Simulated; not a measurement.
# Mn6Ge6Eu, r2SCAN: a self-consistent calculation at fixed positions

Program: an electronic-structure code (development build), plane waves with its own PAW datasets. The cell is a known structure type with other elements put in, at an estimated volume. It was generated, and needn't be a real material.

## Input

Lengths are in Å, energies in eV and positions fractional. Keys for the starting density, mixing and convergence are left out.

```yaml
crystal:
  lattice:
    - [2.677589, 4.637718, 0.0]
    - [-2.677589, 4.637718, 0.0]
    - [0.0, 0.0, 8.439978]
  atoms:
    - { symbol: Mn, position: [0.5, 0.5, 0.252] }
    - { symbol: Mn, position: [0.5, 0.0, 0.252] }
    - { symbol: Mn, position: [0.0, 0.5, 0.252] }
    - { symbol: Mn, position: [0.0, 0.5, 0.748] }
    - { symbol: Mn, position: [0.5, 0.0, 0.748] }
    - { symbol: Mn, position: [0.5, 0.5, 0.748] }
    - { symbol: Ge, position: [0.3333, 0.3334, 0.5] }
    - { symbol: Ge, position: [0.6666, 0.6667, 0.5] }
    - { symbol: Eu, position: [0.0, 0.0, 0.5] }
    - { symbol: Ge, position: [0.0, 0.0, 0.163] }
    - { symbol: Ge, position: [0.0, 0.0, 0.837] }
    - { symbol: Ge, position: [0.3333, 0.3334, 0.0] }
    - { symbol: Ge, position: [0.6666, 0.6667, 0.0] }
kpoints:
  mp_grid: { grid: [4, 4, 2], shift: [0.0, 0.0, 0.0] }
magnetization:
  spin_polarized: false
scf:
  occupations: { method: fermi_dirac }
  lower_state_search: standard
hamiltonian:
  pseudopotentials: { kind: paw }
  xc: r2scan
basis:
  ecutwfc: 500
```

## Result

- Free energy: -58011.0359 eV per cell, -4462.3874 eV per atom (its zero depends on the PAW datasets)
- Energy extrapolated to zero smearing: -58010.6564 eV per cell
- Valence electrons: 191
- k-points at the start of the run: 20 (the crystal's symmetry wasn't imposed)
- Spin: not polarised

Electrons near each atom are the smooth valence density's integral over a sphere (radii in Å: Mn 1.40, Ge 1.40, Eu 1.40). The spheres may overlap, only waves up to 11 Å⁻¹ are summed, and the values aren't ionic charges.

| Atom | Electrons |
|---|---|
| Mn 1 | 14.57 |
| Mn 2 | 14.57 |
| Mn 3 | 14.57 |
| Mn 4 | 14.57 |
| Mn 5 | 14.57 |
| Mn 6 | 14.57 |
| Ge 7 | 13.14 |
| Ge 8 | 13.14 |
| Eu 9 | 14.80 |
| Ge 10 | 12.90 |
| Ge 11 | 12.90 |
| Ge 12 | 12.90 |
| Ge 13 | 12.90 |

Long-wave Fourier components of the smooth valence density, as its integral over the cell times exp(-iG·r), in electrons:

| h k l | d, Å | Re | Im |
|---|---|---|---|
| 0 0 1 | 8.440 | -2.90 | 0.00 |
| 0 1 0 | 4.638 | -12.5 | 0.01 |
| 1 0 0 | 4.638 | -12.5 | -0.01 |
| 1 1 0 | 4.638 | -12.4 | 0.00 |
| 0 0 2 | 4.220 | -26.6 | 0.00 |
| 0 1 1 | 4.064 | -0.04 | 0.00 |
| 0 1 -1 | 4.064 | -0.05 | 0.00 |
| 1 0 1 | 4.064 | -0.05 | 0.00 |
| 1 0 -1 | 4.064 | -0.04 | 0.00 |
| 1 1 1 | 4.064 | -0.05 | 0.00 |
| 1 1 -1 | 4.064 | -0.05 | 0.00 |
| 0 1 2 | 3.121 | 2.39 | 0.01 |
| 0 1 -2 | 3.121 | 2.39 | 0.01 |
| 1 0 2 | 3.121 | 2.39 | -0.01 |

This state isn't known to be the ground state.
